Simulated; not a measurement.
# S2Si2Zr2In2Li2, a composed functional: a self-consistent calculation at fixed positions

Program: an electronic-structure code (development build), plane waves with its own PAW datasets. The cell is a stack of two films. It was generated, and needn't be a real material.

## Input

Lengths are in Å, energies in eV and positions fractional. Keys for the starting density, mixing and convergence are left out.

```yaml
crystal:
  lattice:
    - [3.471879, -0.012385, 0.047755]
    - [0.012385, -3.471302, -0.073752]
    - [0.217527, 0.335946, 15.576141]
  atoms:
    - { symbol: S, position: [0.598434, 0.074129, 0.418] }
    - { symbol: S, position: [0.080755, 0.575183, 0.282272] }
    - { symbol: Si, position: [0.092767, 0.074838, 0.072149] }
    - { symbol: Si, position: [0.580571, 0.586978, 0.075954] }
    - { symbol: Zr, position: [0.592231, 0.060593, 0.22174] }
    - { symbol: Zr, position: [0.09543, 0.567053, 0.477482] }
    - { symbol: In, position: [0.297636, 0.641504, 0.625907] }
    - { symbol: In, position: [0.280039, 0.633957, 0.820964] }
    - { symbol: Li, position: [0.783909, 0.121844, 0.725534] }
    - { symbol: Li, position: [0.786303, 0.125678, 0.919778] }
kpoints:
  mp_grid: { grid: [5, 5, 2], shift: [0.0, 0.5, 0.5] }
magnetization:
  spin_polarized: false
scf:
  occupations: { method: fermi_dirac, width: 0.0188 }
  lower_state_search: "off"
hamiltonian:
  pseudopotentials: { kind: paw }
  xc: { exchange: { pbe: 0.68, rpw86: 0.32 }, correlation: lda }
basis:
  ecutwfc: 420
```

## Result

- Free energy: -23394.1456 eV per cell, -2339.4146 eV per atom (its zero depends on the PAW datasets)
- Energy extrapolated to zero smearing: -23394.1424 eV per cell
- Valence electrons: 76
- k-points at the start of the run: 25
- Spin: not polarised

Electrons near each atom are the smooth valence density's integral over a sphere (radii in Å: S 1.32, Si 1.40, Zr 1.40, In 1.40, Li 1.40). The spheres may overlap, only waves up to 11 Å⁻¹ are summed, and the values aren't ionic charges.

| Atom | Electrons |
|---|---|
| S 1 | 5.56 |
| S 2 | 5.57 |
| Si 3 | 3.55 |
| Si 4 | 3.57 |
| Zr 5 | 10.08 |
| Zr 6 | 10.19 |
| In 7 | 11.74 |
| In 8 | 11.52 |
| Li 9 | 2.74 |
| Li 10 | 2.66 |

Long-wave Fourier components of the smooth valence density, as its integral over the cell times exp(-iG·r), in electrons:

| h k l | d, Å | Re | Im |
|---|---|---|---|
| 0 0 1 | 15.561 | -10.2 | -0.32 |
| 0 0 2 | 7.780 | -6.58 | -0.62 |
| 0 0 3 | 5.187 | -11.1 | 3.26 |
| 0 0 4 | 3.890 | 1.62 | 0.32 |
| 1 0 0 | 3.471 | -3.17 | -12.6 |
| 0 1 0 | 3.469 | -8.08 | 10.6 |
| 0 1 -1 | 3.417 | 17.3 | 5.61 |
| 1 0 1 | 3.408 | 9.39 | 7.37 |
| 1 0 -1 | 3.368 | -16.1 | 5.71 |
| 0 1 1 | 3.355 | -1.84 | -15.5 |
| 0 1 -2 | 3.220 | -5.92 | 0.35 |
| 1 0 2 | 3.203 | 5.86 | 3.46 |
| 1 0 -2 | 3.137 | 8.36 | -4.09 |
| 0 1 2 | 3.119 | -2.81 | -1.30 |

This state isn't known to be the ground state.
